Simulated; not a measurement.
# B, PBE: a self-consistent calculation at fixed positions

Program: an electronic-structure code (development build), plane waves with its own PAW datasets. The system is an isolated atom, molecule or cluster in a periodic box.

## Input

Lengths are in Å, energies in eV and positions fractional. Keys for the starting density, mixing and convergence are left out.

```yaml
crystal:
  lattice:
    - [8.088334, 0.0, 0.0]
    - [0.0, 8.399912, 0.0]
    - [0.0, 0.0, 7.698447]
  atoms:
    - { symbol: B, position: [0.733345, 0.980238, 0.988132] }
kpoints:
  mp_grid: { grid: [1, 1, 1], shift: [0.0, 0.0, 0.0] }
magnetization:
  spin_polarized: false
scf:
  occupations: { method: fermi_dirac }
  lower_state_search: "off"
hamiltonian:
  pseudopotentials: { kind: paw }
  xc: pbe
basis:
  ecutwfc: 420
```

## Result

- Free energy: -149.4756 eV per cell, -149.4756 eV per atom (its zero depends on the PAW datasets)
- Energy extrapolated to zero smearing: -149.3405 eV per cell
- Valence electrons: 3
- k-points at the start of the run: 1
- Spin: not polarised

Electrons near each atom are the smooth valence density's integral over a sphere (radii in Å: B 1.15). The spheres may overlap, only waves up to 11 Å⁻¹ are summed, and the values aren't ionic charges.

| Atom | Electrons |
|---|---|
| B 1 | 1.88 |

Long-wave Fourier components of the smooth valence density, as its integral over the cell times exp(-iG·r), in electrons:

| h k l | d, Å | Re | Im |
|---|---|---|---|
| 0 1 0 | 8.400 | 2.60 | 0.32 |
| 1 0 0 | 8.088 | -0.27 | 2.58 |
| 0 0 1 | 7.698 | 2.55 | 0.19 |
| 1 1 0 | 5.826 | -0.52 | 2.22 |
| 1 -1 0 | 5.826 | 0.04 | 2.27 |
| 0 1 1 | 5.675 | 2.20 | 0.44 |
| 0 1 -1 | 5.675 | 2.24 | 0.11 |
| 1 0 1 | 5.576 | -0.40 | 2.19 |
| 1 0 -1 | 5.576 | -0.07 | 2.22 |
| 1 1 1 | 4.646 | -0.59 | 1.87 |
| 1 1 -1 | 4.646 | -0.30 | 1.94 |
| 1 -1 1 | 4.646 | -0.11 | 1.96 |
| 1 -1 -1 | 4.646 | 0.18 | 1.95 |
| 0 2 0 | 4.200 | 1.73 | 0.44 |

This state isn't known to be the ground state.
